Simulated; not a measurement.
# NdSe, r2SCAN +U with spin-orbit coupling: a self-consistent calculation at fixed positions

Program: an electronic-structure code (development build), plane waves with its own PAW datasets. The cell is a known structure type with other elements put in, at an estimated volume. It was generated, and needn't be a real material.

## Input

Lengths are in Å, energies in eV and positions fractional. Keys for the starting density, mixing and convergence are left out.

```yaml
crystal:
  lattice:
    - [0.0, 3.11478013, 3.11478013]
    - [3.11478013, 0.0, 3.11478013]
    - [3.11478013, 3.11478013, 0.0]
  atoms:
    - { symbol: Nd, position: [0.0, 0.0, 0.0] }
    - { symbol: Se, position: [0.5, 0.5, 0.5] }
kpoints:
  mp_grid: { grid: [5, 5, 5], shift: [0.0, 0.0, 0.0] }
magnetization:
  noncollinear: true
  spin_orbit: true
scf:
  occupations: { method: fermi_dirac, width: 0.0648 }
hamiltonian:
  pseudopotentials: { kind: paw_fr }
  xc: r2scan
  hubbard:
    projectors: all-electron-ortho-atomic
    sites: [{ species: Nd, l: f, u: 7.34, j: 0.5 }]
basis:
  ecutwfc: 500
```

## Result

- Free energy: -12804.3332 eV per cell, -6402.1666 eV per atom (its zero depends on the PAW datasets)
- Energy extrapolated to zero smearing: -12804.3249 eV per cell
- Valence electrons: 30
- k-points at the start of the run: 63 (the crystal's symmetry wasn't imposed)
- Spin: spinor wavefunctions, with every site's spin moment under 0.01 μB

Electrons near each atom are the smooth valence density's integral over a sphere (radii in Å: Nd 1.40, Se 1.40). The spheres may overlap, only waves up to 11 Å⁻¹ are summed, and the values aren't ionic charges.

| Atom | Electrons |
|---|---|
| Nd 1 | 11.62 |
| Se 2 | 15.15 |

Eigenvalues of the Hubbard occupation matrices (spin and orbital together):

- Nd 1 4f: 0.00 0.00 0.00 0.00 0.00 0.00 0.00 0.00 0.00 0.00 0.93 0.93 0.98 0.98

Long-wave Fourier components of the smooth valence density, as its integral over the cell times exp(-iG·r), in electrons:

| h k l | d, Å | Re | Im |
|---|---|---|---|
| 0 0 1 | 3.597 | -4.08 | 0.00 |
| 0 1 0 | 3.597 | -4.07 | 0.00 |
| 1 0 0 | 3.597 | -4.07 | 0.00 |
| 1 1 1 | 3.597 | -4.08 | 0.00 |
| 0 1 1 | 3.115 | 18.3 | 0.00 |
| 1 0 1 | 3.115 | 18.3 | 0.00 |
| 1 1 0 | 3.115 | 18.3 | 0.00 |
| 1 2 1 | 2.203 | 12.7 | 0.00 |
| 2 1 1 | 2.203 | 12.7 | 0.00 |
| 0 1 -1 | 2.203 | 12.7 | 0.00 |
| 1 0 -1 | 2.203 | 12.7 | 0.00 |
| 1 1 2 | 2.203 | 12.7 | 0.00 |
| 1 -1 0 | 2.203 | 12.7 | 0.00 |
| 1 1 -1 | 1.878 | -4.35 | 0.00 |

A later search on this cell and these settings reached a lower state, so the state above isn't the ground state. An open f shell has many self-consistent states, and a run often ends in a higher one.
